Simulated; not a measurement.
# O6Cr2, PBE: a self-consistent calculation at fixed positions

Program: an electronic-structure code (development build), plane waves with its own PAW datasets. The cell is strained, with displaced atoms. It was generated, and needn't be a real material.

## Input

Lengths are in Å, energies in eV and positions fractional. Keys for the starting density, mixing and convergence are left out.

```yaml
crystal:
  lattice:
    - [2.34795155, 4.16530186, -0.01424199]
    - [2.34959524, -4.16622176, 0.02506974]
    - [-0.01298471, 0.02638392, -5.64198713]
  atoms:
    - { symbol: O, position: [0.15097943, 0.46417802, 0.74577732] }
    - { symbol: O, position: [0.45336144, 0.14381517, 0.24675929] }
    - { symbol: Cr, position: [0.89634633, 0.10240324, 0.74867248] }
    - { symbol: Cr, position: [0.100602, 0.89358528, 0.25419572] }
    - { symbol: O, position: [0.89135049, 0.88491967, 0.99658522] }
    - { symbol: O, position: [0.88266029, 0.88312613, 0.49439683] }
    - { symbol: O, position: [0.65911048, 0.20795121, 0.74756807] }
    - { symbol: O, position: [0.20269761, 0.64602416, 0.261838] }
kpoints:
  mp_grid: { grid: [5, 5, 3], shift: [0.0, 0.0, 0.0] }
magnetization:
  spin_polarized: false
scf:
  occupations: { method: fermi_dirac }
  lower_state_search: "off"
hamiltonian:
  pseudopotentials: { kind: paw }
  xc: pbe
basis:
  ecutwfc: 420
```

## Result

- Free energy: -10154.9136 eV per cell, -1269.3642 eV per atom (its zero depends on the PAW datasets)
- Energy extrapolated to zero smearing: -10154.9136 eV per cell
- Valence electrons: 64
- k-points at the start of the run: 38
- Spin: not polarised

Electrons near each atom are the smooth valence density's integral over a sphere (radii in Å: O 0.95, Cr 1.40). The spheres may overlap, only waves up to 11 Å⁻¹ are summed, and the values aren't ionic charges.

| Atom | Electrons |
|---|---|
| O 1 | 5.79 |
| O 2 | 5.86 |
| Cr 3 | 17.58 |
| Cr 4 | 17.74 |
| O 5 | 5.76 |
| O 6 | 5.80 |
| O 7 | 5.90 |
| O 8 | 5.83 |

Long-wave Fourier components of the smooth valence density, as its integral over the cell times exp(-iG·r), in electrons:

| h k l | d, Å | Re | Im |
|---|---|---|---|
| 0 0 1 | 5.642 | -0.93 | -0.08 |
| 1 -1 0 | 4.166 | 2.63 | 0.00 |
| 0 1 0 | 4.093 | 21.0 | 1.06 |
| 1 0 0 | 4.091 | 21.8 | 0.63 |
| 1 -1 1 | 3.366 | -24.2 | -0.51 |
| 1 -1 -1 | 3.336 | 24.7 | -0.16 |
| 0 1 -1 | 3.326 | -17.4 | 2.92 |
| 1 0 1 | 3.313 | -17.9 | 3.42 |
| 1 0 -1 | 3.311 | 17.2 | -2.92 |
| 0 1 1 | 3.299 | 17.6 | -3.71 |
| 0 0 2 | 2.821 | -25.9 | 0.92 |
| 1 -2 0 | 2.391 | 5.21 | -13.4 |
| 2 -1 0 | 2.390 | 5.18 | 12.7 |
| 1 1 0 | 2.349 | 15.2 | 17.6 |

This state isn't known to be the ground state.
